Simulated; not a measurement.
# Cs2Ga2F8, BLYP: a self-consistent calculation at fixed positions

Program: an electronic-structure code (development build), plane waves with its own PAW datasets. The cell is a known structure type with other elements put in, at an estimated volume. It was generated, and needn't be a real material.

## Input

Lengths are in Å, energies in eV and positions fractional. Keys for the starting density, mixing and convergence are left out.

```yaml
crystal:
  lattice:
    - [5.294175, 0.0, 0.0]
    - [0.0, 5.294175, 0.0]
    - [0.0, 0.0, 6.490401]
  atoms:
    - { symbol: Cs, position: [0.0, 0.5, 0.5] }
    - { symbol: Cs, position: [0.5, 0.0, 0.5] }
    - { symbol: Ga, position: [0.0, 0.0, 0.0] }
    - { symbol: Ga, position: [0.5, 0.5, 0.0] }
    - { symbol: F, position: [0.237, 0.737, 0.0] }
    - { symbol: F, position: [0.263, 0.237, 0.0] }
    - { symbol: F, position: [0.763, 0.263, 0.0] }
    - { symbol: F, position: [0.737, 0.763, 0.0] }
    - { symbol: F, position: [0.0, 0.0, 0.273] }
    - { symbol: F, position: [0.5, 0.5, 0.727] }
    - { symbol: F, position: [0.0, 0.0, 0.727] }
    - { symbol: F, position: [0.5, 0.5, 0.273] }
kpoints:
  mp_grid: { grid: [4, 4, 3], shift: [0.0, 0.0, 0.0] }
magnetization:
  spin_polarized: false
scf:
  occupations: { method: fermi_dirac }
  lower_state_search: "off"
hamiltonian:
  pseudopotentials: { kind: paw }
  xc: blyp
basis:
  ecutwfc: 420
```

## Result

- Free energy: -25460.6527 eV per cell, -2121.7211 eV per atom (its zero depends on the PAW datasets)
- Energy extrapolated to zero smearing: -25460.6527 eV per cell
- Valence electrons: 100
- k-points at the start of the run: 12
- Spin: not polarised

Electrons near each atom are the smooth valence density's integral over a sphere (radii in Å: Cs 1.40, Ga 1.40, F 0.96). The spheres may overlap, only waves up to 11 Å⁻¹ are summed, and the values aren't ionic charges.

| Atom | Electrons |
|---|---|
| Cs 1 | 6.70 |
| Cs 2 | 6.70 |
| Ga 3 | 14.02 |
| Ga 4 | 14.02 |
| F 5 | 6.80 |
| F 6 | 6.80 |
| F 7 | 6.80 |
| F 8 | 6.80 |
| F 9 | 6.78 |
| F 10 | 6.78 |
| F 11 | 6.78 |
| F 12 | 6.78 |

Long-wave Fourier components of the smooth valence density, as the integral over the cell of the density times exp(-iG·r), in electrons:

| h k l | d, Å | Re | Im |
|---|---|---|---|
| 0 0 1 | 6.490 | 32.4 | 0.00 |
| 1 1 0 | 3.744 | 35.2 | 0.00 |
| 1 -1 0 | 3.744 | 35.2 | 0.00 |
| 0 0 2 | 3.245 | 26.3 | 0.00 |
| 1 1 1 | 3.243 | 22.0 | 0.00 |
| 1 1 -1 | 3.243 | 22.0 | 0.00 |
| 1 -1 1 | 3.243 | 22.0 | 0.00 |
| 1 -1 -1 | 3.243 | 22.0 | 0.00 |
| 0 2 0 | 2.647 | 21.5 | 0.00 |
| 2 0 0 | 2.647 | 21.5 | 0.00 |
| 1 1 2 | 2.452 | -6.31 | 0.00 |
| 1 1 -2 | 2.452 | -6.31 | 0.00 |
| 1 -1 2 | 2.452 | -6.31 | 0.00 |
| 1 -1 -2 | 2.452 | -6.31 | 0.00 |

This state isn't known to be the ground state.
